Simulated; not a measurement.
# Tl2O2I2, a composed functional: a self-consistent calculation at fixed positions

Program: an electronic-structure code (development build), plane waves with its own PAW datasets. The cell is a known structure type with other elements put in, then strained and with its atoms displaced. It was generated, and needn't be a real material.

## Input

Lengths are in Å, energies in eV and positions fractional. Keys for the starting density, mixing and convergence are left out.

```yaml
crystal:
  lattice:
    - [3.904095, 0.071765, -0.056521]
    - [0.071765, 3.890245, 0.085265]
    - [-0.129554, 0.195441, 8.598163]
  atoms:
    - { symbol: Tl, position: [0.267657, 0.244468, 0.14042] }
    - { symbol: Tl, position: [0.790442, 0.740212, 0.863049] }
    - { symbol: O, position: [0.22954, 0.741109, 0.989271] }
    - { symbol: O, position: [0.751722, 0.232527, 0.996052] }
    - { symbol: I, position: [0.278064, 0.229449, 0.659129] }
    - { symbol: I, position: [0.753339, 0.744508, 0.346118] }
kpoints:
  mp_grid: { grid: [3, 3, 1], shift: [0, 0, 0] }
magnetization:
  spin_polarized: false
scf:
  occupations: { method: methfessel_paxton, width: 0.1414 }
hamiltonian:
  pseudopotentials: { kind: paw }
  xc:
    exchange: pbe
    correlation: pbe
    exx: { coeff: 0.157, omega: 0.252 }
basis:
  ecutwfc: 420
```

## Result

The hybrid ran on the mesh above. Its free energy and density were then corrected to a 5×5×2 mesh, by adding the change that a PBE run showed between the two meshes.

- Free energy: -39054.5935 eV per cell, -6509.0989 eV per atom (its zero depends on the PAW datasets)
- Valence electrons: 72
- k-points at the start of the run: 5
- Spin: not polarised

Electrons near each atom are the smooth valence density's integral over a sphere (radii in Å: Tl 1.40, O 0.95, I 1.40). The spheres may overlap, only waves up to 11 Å⁻¹ are summed, and the values aren't ionic charges.

| Atom | Electrons |
|---|---|
| Tl 1 | 11.12 |
| Tl 2 | 11.31 |
| O 3 | 5.66 |
| O 4 | 5.61 |
| I 5 | 15.08 |
| I 6 | 15.07 |

Long-wave Fourier components of the smooth valence density, as its integral over the cell times exp(-iG·r), in electrons:

| h k l | d, Å | Re | Im |
|---|---|---|---|
| 0 0 1 | 8.589 | 9.36 | 0.67 |
| 0 0 2 | 4.294 | -2.57 | 1.36 |
| 0 1 0 | 3.885 | 1.23 | 0.08 |
| 0 1 1 | 3.602 | 6.20 | 0.76 |
| 1 0 -1 | 3.594 | -4.84 | -0.72 |
| 1 0 1 | 3.511 | 9.56 | -0.03 |
| 0 1 -1 | 3.481 | -7.06 | -1.19 |
| 0 1 2 | 2.949 | -32.1 | -1.30 |
| 1 0 -2 | 2.933 | 31.8 | -3.30 |
| 0 0 3 | 2.863 | 16.2 | 0.65 |
| 1 0 2 | 2.844 | -28.7 | 4.97 |
| 0 1 -2 | 2.818 | 30.4 | 2.87 |
| 1 1 0 | 2.806 | -23.1 | 3.24 |
| 1 -1 0 | 2.702 | 21.5 | -5.84 |

This state isn't known to be the ground state.
